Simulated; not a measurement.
# Cs2F2Br2, r2SCAN: a self-consistent calculation at fixed positions

Program: an electronic-structure code (development build), plane waves with its own PAW datasets. The cell is a known structure type with other elements put in, at an estimated volume. It was generated, and needn't be a real material.

## Input

Lengths are in Å, energies in eV and positions fractional. Keys for the starting density, mixing and convergence are left out.

```yaml
crystal:
  lattice:
    - [4.517801, 0.0, 0.0]
    - [0.0, 4.045077, 0.0]
    - [0.0, 0.0, 10.082774]
  atoms:
    - { symbol: Cs, position: [0.25, 0.25, 0.104] }
    - { symbol: Cs, position: [0.75, 0.75, 0.896] }
    - { symbol: F, position: [0.25, 0.75, 0.963] }
    - { symbol: F, position: [0.75, 0.25, 0.037] }
    - { symbol: Br, position: [0.25, 0.75, 0.328] }
    - { symbol: Br, position: [0.75, 0.25, 0.672] }
kpoints:
  mp_grid: { grid: [4, 5, 2], shift: [0.0, 0.5, 0.5] }
magnetization:
  spin_polarized: false
scf:
  occupations: { method: fermi_dirac }
  lower_state_search: "off"
hamiltonian:
  pseudopotentials: { kind: paw }
  xc: r2scan
basis:
  ecutwfc: 500
```

## Result

- Free energy: -18576.1466 eV per cell, -3096.0244 eV per atom (its zero depends on the PAW datasets)
- Energy extrapolated to zero smearing: -18575.9807 eV per cell
- Valence electrons: 46
- k-points at the start of the run: 9
- Spin: not polarised

Electrons near each atom are the smooth valence density's integral over a sphere (radii in Å: Cs 1.40, F 0.96, Br 1.40). The spheres may overlap, only waves up to 11 Å⁻¹ are summed, and the values aren't ionic charges.

| Atom | Electrons |
|---|---|
| Cs 1 | 6.85 |
| Cs 2 | 6.85 |
| F 3 | 6.77 |
| F 4 | 6.77 |
| Br 5 | 5.91 |
| Br 6 | 5.91 |

Long-wave Fourier components of the smooth valence density, as its integral over the cell times exp(-iG·r), in electrons:

| h k l | d, Å | Re | Im |
|---|---|---|---|
| 0 0 1 | 10.083 | 20.0 | 0.00 |
| 0 0 2 | 5.041 | 8.99 | 0.00 |
| 1 0 1 | 4.123 | -10.8 | 0.00 |
| 1 0 -1 | 4.123 | 10.8 | 0.00 |
| 0 1 1 | 3.754 | -1.12 | 0.00 |
| 0 1 -1 | 3.754 | 1.12 | 0.00 |
| 1 0 2 | 3.365 | 3.64 | 0.00 |
| 1 0 -2 | 3.365 | -3.64 | 0.00 |
| 0 0 3 | 3.361 | 12.9 | 0.00 |
| 0 1 2 | 3.155 | -16.7 | 0.00 |
| 0 1 -2 | 3.155 | 16.7 | 0.00 |
| 1 1 0 | 3.014 | 10.7 | 0.00 |
| 1 -1 0 | 3.014 | -10.7 | 0.00 |
| 1 1 1 | 2.887 | 3.77 | 0.00 |

This state isn't known to be the ground state.
